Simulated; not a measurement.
# Sr2Cl2O8, PBE: a self-consistent calculation at fixed positions

Program: an electronic-structure code (development build), plane waves with its own PAW datasets. The cell is a known structure type with other elements put in, then strained and with its atoms displaced. It was generated, and needn't be a real material.

## Input

Lengths are in Å, energies in eV and positions fractional. Keys for the starting density, mixing and convergence are left out.

```yaml
crystal:
  lattice:
    - [-3.357144, -0.090367, 3.780886]
    - [-0.118602, -7.168343, 0.071672]
    - [3.32961, 0.018491, 3.755685]
  atoms:
    - { symbol: Sr, position: [0.339925, 0.745577, 0.636383] }
    - { symbol: Sr, position: [0.655625, 0.245352, 0.377641] }
    - { symbol: Cl, position: [0.857163, 0.751452, 0.127821] }
    - { symbol: Cl, position: [0.092038, 0.208418, 0.872033] }
    - { symbol: O, position: [0.725753, 0.897739, 0.304918] }
    - { symbol: O, position: [0.26482, 0.101837, 0.674286] }
    - { symbol: O, position: [0.669117, 0.588003, 0.252619] }
    - { symbol: O, position: [0.30173, 0.430156, 0.707568] }
    - { symbol: O, position: [0.165897, 0.749217, 0.139524] }
    - { symbol: O, position: [0.152455, 0.240258, 0.201625] }
    - { symbol: O, position: [0.786421, 0.778813, 0.835662] }
    - { symbol: O, position: [0.859234, 0.243347, 0.811208] }
kpoints:
  mp_grid: { grid: [4, 3, 4], shift: [0.5, 0.5, 0.0] }
magnetization:
  spin_polarized: false
scf:
  occupations: { method: fermi_dirac }
  lower_state_search: "off"
hamiltonian:
  pseudopotentials: { kind: paw }
  xc: pbe
basis:
  ecutwfc: 420
```

## Result

- Free energy: -13771.2092 eV per cell, -1147.6008 eV per atom (its zero depends on the PAW datasets)
- Energy extrapolated to zero smearing: -13771.0902 eV per cell
- Valence electrons: 82
- k-points at the start of the run: 24
- Spin: not polarised

Electrons near each atom are the smooth valence density's integral over a sphere (radii in Å: Sr 1.40, Cl 1.28, O 0.95). The spheres may overlap, only waves up to 11 Å⁻¹ are summed, and the values aren't ionic charges.

| Atom | Electrons |
|---|---|
| Sr 1 | 8.09 |
| Sr 2 | 8.04 |
| Cl 3 | 9.20 |
| Cl 4 | 9.86 |
| O 5 | 5.97 |
| O 6 | 6.01 |
| O 7 | 5.73 |
| O 8 | 5.53 |
| O 9 | 5.75 |
| O 10 | 5.59 |
| O 11 | 5.77 |
| O 12 | 6.33 |

Long-wave Fourier components of the smooth valence density, as its integral over the cell times exp(-iG·r), in electrons:

| h k l | d, Å | Re | Im |
|---|---|---|---|
| 0 1 0 | 7.165 | 2.05 | 0.58 |
| 1 0 0 | 5.018 | 4.36 | 0.56 |
| 0 0 1 | 4.983 | 1.30 | 0.34 |
| 1 1 0 | 4.184 | -2.43 | -2.86 |
| 0 1 -1 | 4.113 | -7.43 | 2.99 |
| 0 1 1 | 4.069 | 6.39 | 4.59 |
| 1 -1 0 | 4.040 | 10.8 | 5.13 |
| 1 0 1 | 3.768 | 27.8 | 2.93 |
| 0 2 0 | 3.582 | -29.1 | -2.42 |
| 1 1 1 | 3.362 | -0.21 | 0.45 |
| 1 0 -1 | 3.342 | -0.21 | 1.22 |
| 1 -1 1 | 3.308 | -0.92 | -0.94 |
| 1 1 -1 | 3.067 | -8.93 | -3.03 |
| 1 -1 -1 | 2.991 | 12.5 | 1.08 |

This state isn't known to be the ground state.
